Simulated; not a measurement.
# Mo2Ta2N2, a composed functional: a self-consistent calculation at fixed positions

Program: an electronic-structure code (development build), plane waves with its own PAW datasets. The cell matches entry 1525430 of the Crystallography Open Database, at 0.991 times its volume per atom.

## Input

Lengths are in Å, energies in eV and positions fractional. Keys for the starting density, mixing and convergence are left out.

```yaml
crystal:
  lattice:
    - [3.071697, 0.0, 0.0]
    - [0.0, 3.071697, 0.0]
    - [0.0, 0.0, 7.776448]
  atoms:
    - { symbol: Mo, position: [0.0, 0.5, 0.9], spin: 2.0 }
    - { symbol: Mo, position: [0.5, 0.0, 0.1], spin: -2.0 }
    - { symbol: Ta, position: [0.0, 0.5, 0.335], spin: 0.0 }
    - { symbol: Ta, position: [0.5, 0.0, 0.665], spin: 0.0 }
    - { symbol: "N", position: [0.0, 0.5, 0.617], spin: 0.0 }
    - { symbol: "N", position: [0.5, 0.0, 0.383], spin: 0.0 }
kpoints:
  mp_grid: { grid: [6, 6, 3], shift: [0, 0, 0] }
magnetization:
  spin_polarized: true
scf:
  occupations: { method: fermi_dirac, width: 0.0137 }
hamiltonian:
  pseudopotentials: { kind: paw }
  xc: { exchange: pbesol, correlation: pbesol, exx: { coeff: 0.16 } }
basis:
  ecutwfc: 420
```

## Result

- Free energy: -30237.8004 eV per cell, -5039.6334 eV per atom (its zero depends on the PAW datasets)
- Energy extrapolated to zero smearing: -30237.8004 eV per cell
- Valence electrons: 64
- k-points at the start of the run: 20
- Spin: collinear
- Total spin moment of the cell: about 0.0 μB

Electrons near each atom are the smooth valence density's integral over a sphere (radii in Å: Mo 1.40, Ta 1.40, N 1.02). The spheres may overlap, only waves up to 11 Å⁻¹ are summed, and the values aren't ionic charges. The spin moments are the program's own, from other spheres that don't overlap.

| Atom | Electrons | Spin moment, μB |
|---|---|---|
| Mo 1 | 13.00 | -0.01 |
| Mo 2 | 13.00 | 0.01 |
| Ta 3 | 11.53 | -0.01 |
| Ta 4 | 11.53 | 0.01 |
| N 5 | 5.11 | 0.00 |
| N 6 | 5.11 | 0.00 |

Long-wave Fourier components of the smooth valence density, as its integral over the cell times exp(-iG·r), in electrons:

| h k l | d, Å | Re | Im |
|---|---|---|---|
| 0 0 1 | 7.776 | 1.89 | 0.00 |
| 0 0 2 | 3.888 | -1.33 | 0.00 |
| 0 1 1 | 2.857 | 0.00 | -2.28 |
| 0 1 -1 | 2.857 | 0.00 | 2.28 |
| 1 0 1 | 2.857 | 0.00 | 2.28 |
| 1 0 -1 | 2.857 | 0.00 | -2.28 |
| 0 0 3 | 2.592 | 10.0 | 0.00 |
| 0 1 2 | 2.410 | 0.00 | -14.1 |
| 0 1 -2 | 2.410 | 0.00 | 14.1 |
| 1 0 2 | 2.410 | 0.00 | 14.1 |
| 1 0 -2 | 2.410 | 0.00 | -14.1 |
| 1 1 0 | 2.172 | -22.7 | 0.00 |
| 1 -1 0 | 2.172 | -22.7 | 0.00 |
| 1 1 1 | 2.092 | -0.32 | 0.00 |

This state isn't known to be the ground state.
